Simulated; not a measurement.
# Li2CaF8Hf, a composed functional: a self-consistent calculation at fixed positions

Program: an electronic-structure code (development build), plane waves with its own PAW datasets. The cell is strained, with displaced atoms. It was generated, and needn't be a real material.

## Input

Lengths are in Å, energies in eV and positions fractional. Keys for the starting density, mixing and convergence are left out.

```yaml
crystal:
  lattice:
    - [-0.042229, 5.128534, 0.03871]
    - [5.245822, -0.042229, -0.083872]
    - [2.688232, 2.503259, -5.392493]
  atoms:
    - { symbol: Li, position: [0.50561, 0.517134, 0.997924] }
    - { symbol: Ca, position: [0.986872, 0.966818, 0.007415] }
    - { symbol: F, position: [0.550236, 0.688843, 0.198223] }
    - { symbol: F, position: [0.305207, 0.727145, 0.821856] }
    - { symbol: F, position: [0.268806, 0.123567, 0.185086] }
    - { symbol: F, position: [0.901975, 0.430929, 0.80788] }
    - { symbol: F, position: [0.996691, 0.626679, 0.368344] }
    - { symbol: F, position: [0.396157, 0.385733, 0.642276] }
    - { symbol: F, position: [0.628982, 0.028091, 0.350043] }
    - { symbol: F, position: [0.976222, 0.010068, 0.634969] }
    - { symbol: Hf, position: [0.237425, 0.748877, 0.503034] }
    - { symbol: Li, position: [0.748995, 0.254712, 0.510045] }
kpoints:
  mp_grid: { grid: [4, 4, 4], shift: [0.5, 0.5, 0.5] }
magnetization:
  spin_polarized: false
scf:
  occupations: { method: cold, width: 0.0107 }
  lower_state_search: "off"
hamiltonian:
  pseudopotentials: { kind: paw }
  xc: { exchange: r2scan, correlation: pbe }
basis:
  ecutwfc: 500
```

## Result

- Free energy: -24463.6705 eV per cell, -2038.6392 eV per atom (its zero depends on the PAW datasets)
- Energy extrapolated to zero smearing: -24463.6705 eV per cell
- Valence electrons: 98
- k-points at the start of the run: 32
- Spin: not polarised

Electrons near each atom are the smooth valence density's integral over a sphere (radii in Å: Li 1.40, Ca 1.40, F 0.96, Hf 1.40). The spheres may overlap, only waves up to 11 Å⁻¹ are summed, and the values aren't ionic charges.

| Atom | Electrons |
|---|---|
| Li 1 | 3.36 |
| Ca 2 | 8.45 |
| F 3 | 6.80 |
| F 4 | 6.80 |
| F 5 | 6.79 |
| F 6 | 6.81 |
| F 7 | 6.84 |
| F 8 | 6.80 |
| F 9 | 6.80 |
| F 10 | 6.79 |
| Hf 11 | 24.19 |
| Li 12 | 3.31 |

Long-wave Fourier components of the smooth valence density, as its integral over the cell times exp(-iG·r), in electrons:

| h k l | d, Å | Re | Im |
|---|---|---|---|
| 0 0 1 | 5.367 | -21.1 | -0.07 |
| 0 1 1 | 4.772 | 6.10 | -24.3 |
| 1 0 0 | 4.653 | 6.13 | -23.1 |
| 0 1 0 | 4.653 | 3.61 | 24.6 |
| 1 0 1 | 4.601 | 3.84 | 23.9 |
| 1 -1 0 | 3.696 | -13.5 | -0.44 |
| 1 1 1 | 3.637 | -13.9 | 2.28 |
| 1 -1 -1 | 3.092 | 25.8 | 3.37 |
| 1 1 2 | 3.028 | 23.9 | 1.51 |
| 0 1 2 | 3.001 | -3.41 | 8.23 |
| 1 -1 1 | 2.998 | 20.6 | -0.52 |
| 1 1 0 | 2.995 | 24.6 | 2.28 |
| 1 0 -1 | 2.955 | -4.97 | 4.51 |
| 1 0 2 | 2.914 | 0.65 | -6.67 |

This state isn't known to be the ground state.
